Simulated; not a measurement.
# Ge4O4H2Nb2, PBE with spin-orbit coupling: a self-consistent calculation at fixed positions

Program: an electronic-structure code (development build), plane waves with its own PAW datasets. The cell is a known structure type with other elements put in, at an estimated volume. It was generated, and needn't be a real material.

## Input

Lengths are in Å, energies in eV and positions fractional. Keys for the starting density, mixing and convergence are left out.

```yaml
crystal:
  lattice:
    - [0.0, 3.365664, 0.0]
    - [5.631071, -1.682832, 0.0]
    - [2.774926, 0.0, -7.366957]
  atoms:
    - { symbol: Ge, position: [0.65087, 0.30174, 0.46014] }
    - { symbol: Ge, position: [0.34913, 0.69826, 0.53986] }
    - { symbol: Ge, position: [0.66367, 0.32734, 0.85829] }
    - { symbol: Ge, position: [0.33633, 0.67266, 0.14171] }
    - { symbol: O, position: [0.7482, 0.4964, 0.612] }
    - { symbol: O, position: [0.2518, 0.5036, 0.388] }
    - { symbol: O, position: [0.7387, 0.4774, 0.172] }
    - { symbol: O, position: [0.2613, 0.5226, 0.828] }
    - { symbol: H, position: [0.6907, 0.3814, 0.1164] }
    - { symbol: H, position: [0.3093, 0.6186, 0.8836] }
    - { symbol: Nb, position: [0.49248, 0.98496, 0.7671] }
    - { symbol: Nb, position: [0.50752, 0.01504, 0.2329] }
kpoints:
  mp_grid: { grid: [6, 4, 3], shift: [0.0, 0.0, 0.0] }
magnetization:
  noncollinear: true
  spin_orbit: true
scf:
  occupations: { method: fermi_dirac, width: 0.1404 }
hamiltonian:
  pseudopotentials: { kind: paw_fr }
  xc: pbe
basis:
  ecutwfc: 420
```

## Result

- Free energy: -28571.2444 eV per cell, -2380.9370 eV per atom (its zero depends on the PAW datasets)
- Energy extrapolated to zero smearing: -28571.0041 eV per cell
- Valence electrons: 108
- k-points at the start of the run: 38
- Spin: spinor wavefunctions, with every site's spin moment under 0.01 μB

Electrons near each atom are the smooth valence density's integral over a sphere (radii in Å: Ge 1.40, O 0.95, H 0.66, Nb 1.40). The spheres may overlap, only waves up to 11 Å⁻¹ are summed, and the values aren't ionic charges.

| Atom | Electrons |
|---|---|
| Ge 1 | 13.69 |
| Ge 2 | 13.69 |
| Ge 3 | 13.96 |
| Ge 4 | 13.96 |
| O 5 | 5.91 |
| O 6 | 5.91 |
| O 7 | 6.12 |
| O 8 | 6.12 |
| H 9 | 1.66 |
| H 10 | 1.66 |
| Nb 11 | 11.56 |
| Nb 12 | 11.56 |

Long-wave Fourier components of the smooth valence density, as its integral over the cell times exp(-iG·r), in electrons:

| h k l | d, Å | Re | Im |
|---|---|---|---|
| 0 0 1 | 7.367 | -8.24 | 0.00 |
| 0 1 0 | 5.270 | -20.7 | 0.00 |
| 0 1 1 | 5.250 | 12.0 | 0.00 |
| 0 1 -1 | 3.711 | -2.55 | 0.00 |
| 0 1 2 | 3.691 | 9.26 | 0.00 |
| 0 0 2 | 3.683 | -5.47 | 0.00 |
| 1 0 0 | 3.206 | -37.7 | 0.00 |
| 1 -1 0 | 3.206 | -37.7 | 0.00 |
| 1 0 1 | 3.062 | -3.05 | 0.00 |
| 1 -1 -1 | 3.062 | -3.05 | 0.00 |
| 1 0 -1 | 2.831 | 8.00 | 0.00 |
| 1 -1 1 | 2.831 | 8.00 | 0.00 |
| 0 2 1 | 2.816 | -2.19 | 0.00 |
| 0 2 0 | 2.635 | 2.68 | 0.00 |

This state isn't known to be the ground state.
